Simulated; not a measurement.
# C2FeBrO2, r2SCAN: a self-consistent calculation at fixed positions

Program: an electronic-structure code (development build), plane waves with its own PAW datasets. The cell is a known structure type with other elements put in, at an estimated volume. It was generated, and needn't be a real material.

## Input

Lengths are in Å, energies in eV and positions fractional. Keys for the starting density, mixing and convergence are left out.

```yaml
crystal:
  lattice:
    - [1.689069, -2.92555, 0.0]
    - [-1.689069, 0.975181, 7.979264]
    - [-1.689069, -2.92555, 0.0]
  atoms:
    - { symbol: C, position: [0.4934, 0.2401, 0.2533] }
    - { symbol: C, position: [0.5066, 0.7599, 0.7467] }
    - { symbol: Fe, position: [0.0, 0.5, 0.5], spin: 4.0 }
    - { symbol: Br, position: [0.0, 0.0, 0.0] }
    - { symbol: O, position: [0.872, 0.308, 0.564] }
    - { symbol: O, position: [0.128, 0.692, 0.436] }
kpoints:
  mp_grid: { grid: [6, 3, 6], shift: [0.0, 0.5, 0.0] }
magnetization:
  spin_polarized: true
scf:
  occupations: { method: fermi_dirac, width: 0.015 }
hamiltonian:
  pseudopotentials: { kind: paw }
  xc: r2scan
total_charge: -1
basis:
  ecutwfc: 500
```

## Result

- Free energy: -8894.3551 eV per cell, -1482.3925 eV per atom (its zero depends on the PAW datasets)
- Energy extrapolated to zero smearing: -8894.3544 eV per cell
- Valence electrons: 44
- k-points at the start of the run: 34
- Spin: collinear
- Total spin moment of the cell: about 3.8 μB

Electrons near each atom are the smooth valence density's integral over a sphere (radii in Å: C 1.06, Fe 1.40, Br 1.40, O 0.95). The spheres may overlap, only waves up to 11 Å⁻¹ are summed, and the values aren't ionic charges. The spin moments are the program's own, from other spheres that don't overlap.

| Atom | Electrons | Spin moment, μB |
|---|---|---|
| C 1 | 3.09 | 0.35 |
| C 2 | 3.09 | 0.35 |
| Fe 3 | 18.28 | 2.07 |
| Br 4 | 6.13 | 0.03 |
| O 5 | 5.89 | 0.01 |
| O 6 | 5.89 | 0.01 |

Long-wave Fourier components of the smooth valence density, as its integral over the cell times exp(-iG·r), in electrons:

| h k l | d, Å | Re | Im |
|---|---|---|---|
| 0 1 0 | 7.979 | -12.5 | 0.00 |
| 0 2 0 | 3.990 | 4.29 | 0.00 |
| 1 0 1 | 2.904 | -16.5 | 0.00 |
| 0 0 1 | 2.904 | -16.5 | 0.00 |
| 1 -1 0 | 2.904 | -16.5 | 0.00 |
| 0 1 1 | 2.842 | 15.4 | 0.00 |
| 1 -1 1 | 2.842 | 15.4 | 0.00 |
| 1 0 0 | 2.842 | 15.4 | 0.00 |
| 0 3 0 | 2.660 | -1.91 | 0.00 |
| 1 1 1 | 2.628 | 15.9 | 0.00 |
| 0 1 -1 | 2.628 | 15.9 | 0.00 |
| 1 -2 0 | 2.628 | 15.9 | 0.00 |
| 0 2 1 | 2.496 | -5.27 | 0.00 |
| 1 -2 1 | 2.496 | -5.27 | 0.00 |

A later search on this cell and these settings reached a state 4.2 meV per atom lower, so the state above isn't the ground state.
